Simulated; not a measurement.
# PdSCo2C4, r2SCAN: a self-consistent calculation at fixed positions

Program: an electronic-structure code (development build), plane waves with its own PAW datasets. The cell is a stack of two films. It was generated, and needn't be a real material.

## Input

Lengths are in Å, energies in eV and positions fractional. Keys for the starting density, mixing and convergence are left out.

```yaml
crystal:
  lattice:
    - [3.085025, 0.002089, -0.001232]
    - [-0.003048, -4.496148, -0.000931]
    - [-0.002848, 0.001474, 7.13587]
  atoms:
    - { symbol: Pd, position: [0.297767, 0.376533, 0.187338] }
    - { symbol: S, position: [0.913908, 0.895508, 0.166397] }
    - { symbol: Co, position: [0.884963, 0.248269, 0.789411] }
    - { symbol: Co, position: [0.421196, 0.715067, 0.503572] }
    - { symbol: C, position: [0.902227, 0.560147, 0.388842] }
    - { symbol: C, position: [0.468304, 0.037597, 0.870088] }
    - { symbol: C, position: [0.899976, 0.905364, 0.629184] }
    - { symbol: C, position: [0.46906, 0.434749, 0.658881] }
kpoints:
  mp_grid: { grid: [6, 4, 3], shift: [0.5, 0.5, 0.5] }
magnetization:
  spin_polarized: false
scf:
  occupations: { method: fermi_dirac, width: 0.0486 }
  lower_state_search: "off"
hamiltonian:
  pseudopotentials: { kind: paw }
  xc: r2scan
basis:
  ecutwfc: 500
```

## Result

- Free energy: -19148.0098 eV per cell, -2393.5012 eV per atom (its zero depends on the PAW datasets)
- Energy extrapolated to zero smearing: -19147.9978 eV per cell
- Valence electrons: 74
- k-points at the start of the run: 36
- Spin: not polarised

Electrons near each atom are the smooth valence density's integral over a sphere (radii in Å: Pd 1.40, S 1.32, Co 1.39, C 1.06). The spheres may overlap, only waves up to 11 Å⁻¹ are summed, and the values aren't ionic charges.

| Atom | Electrons |
|---|---|
| Pd 1 | 17.27 |
| S 2 | 5.19 |
| Co 3 | 17.89 |
| Co 4 | 18.21 |
| C 5 | 3.72 |
| C 6 | 3.58 |
| C 7 | 3.52 |
| C 8 | 3.86 |

Long-wave Fourier components of the smooth valence density, as its integral over the cell times exp(-iG·r), in electrons:

| h k l | d, Å | Re | Im |
|---|---|---|---|
| 0 0 1 | 7.136 | -7.86 | 2.11 |
| 0 1 0 | 4.496 | -10.4 | -7.13 |
| 0 1 -1 | 3.805 | -2.70 | -30.9 |
| 0 1 1 | 3.803 | 11.6 | -11.4 |
| 0 0 2 | 3.568 | -10.2 | -6.16 |
| 1 0 0 | 3.085 | -3.67 | -5.81 |
| 1 0 -1 | 2.833 | 25.8 | -4.32 |
| 1 0 1 | 2.831 | -6.03 | 9.14 |
| 0 1 -2 | 2.795 | -0.16 | 23.5 |
| 0 1 2 | 2.794 | 4.24 | 32.2 |
| 1 -1 0 | 2.545 | 1.05 | 21.7 |
| 1 1 0 | 2.542 | 9.92 | -4.13 |
| 1 -1 -1 | 2.398 | 7.16 | 7.83 |
| 1 -1 1 | 2.397 | -1.62 | -20.3 |

This state isn't known to be the ground state.
